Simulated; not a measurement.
# Pt3Sb4, PBEsol with spin-orbit coupling: a self-consistent calculation at fixed positions

Program: an electronic-structure code (development build), plane waves with its own PAW datasets. The cell is a crystal's, with a point defect. It was generated, and needn't be a real material.

## Input

Lengths are in Å, energies in eV and positions fractional. Keys for the starting density, mixing and convergence are left out.

```yaml
crystal:
  lattice:
    - [6.26583, 3.579675, 0.012816]
    - [-2.094538, 3.589943, 0.009521]
    - [0.002187, 0.015859, 5.515928]
  atoms:
    - { symbol: Pt, position: [0.495572, 0.499729, 0.007266] }
    - { symbol: Pt, position: [0.998236, 0.018187, 0.496458] }
    - { symbol: Pt, position: [0.499658, 0.476963, 0.49414] }
    - { symbol: Sb, position: [0.173065, 0.504727, 0.230965] }
    - { symbol: Sb, position: [0.66616, 0.011689, 0.260018] }
    - { symbol: Sb, position: [0.327651, 0.020547, 0.744035] }
    - { symbol: Sb, position: [0.833712, 0.493531, 0.74561] }
kpoints:
  mp_grid: { grid: [3, 4, 3], shift: [0.0, 0.0, 0.5] }
magnetization:
  noncollinear: true
  spin_orbit: true
scf:
  occupations: { method: fermi_dirac }
hamiltonian:
  pseudopotentials: { kind: paw_fr }
  xc: pbesol
basis:
  ecutwfc: 420
```

## Result

- Free energy: -62897.1002 eV per cell, -8985.3000 eV per atom (its zero depends on the PAW datasets)
- Energy extrapolated to zero smearing: -62897.0366 eV per cell
- Valence electrons: 114
- k-points at the start of the run: 19
- Spin: spinor wavefunctions, with every site's spin moment under 0.01 μB

Electrons near each atom are the smooth valence density's integral over a sphere (radii in Å: Pt 1.40, Sb 1.40). The spheres may overlap, only waves up to 11 Å⁻¹ are summed, and the values aren't ionic charges.

| Atom | Electrons |
|---|---|
| Pt 1 | 17.10 |
| Pt 2 | 16.98 |
| Pt 3 | 17.16 |
| Sb 4 | 13.07 |
| Sb 5 | 13.13 |
| Sb 6 | 13.10 |
| Sb 7 | 13.04 |

Long-wave Fourier components of the smooth valence density, as its integral over the cell times exp(-iG·r), in electrons:

| h k l | d, Å | Re | Im |
|---|---|---|---|
| 1 0 0 | 7.216 | -16.4 | -0.84 |
| 0 0 1 | 5.516 | -15.5 | -1.51 |
| 1 0 1 | 4.390 | -13.0 | -0.54 |
| 1 0 -1 | 4.375 | -13.0 | -3.90 |
| 0 1 0 | 4.156 | -13.7 | -5.91 |
| 1 -1 0 | 3.616 | 17.8 | -0.75 |
| 2 0 0 | 3.608 | 16.3 | 1.09 |
| 1 1 0 | 3.587 | 18.0 | 1.91 |
| 0 1 1 | 3.327 | -12.6 | 3.82 |
| 0 1 -1 | 3.312 | -14.8 | 2.57 |
| 1 -1 -1 | 3.027 | -41.5 | 1.14 |
| 2 0 1 | 3.024 | -40.8 | -1.67 |
| 1 -1 1 | 3.021 | 20.1 | 1.77 |
| 1 1 1 | 3.015 | 20.3 | -1.88 |

This state isn't known to be the ground state.
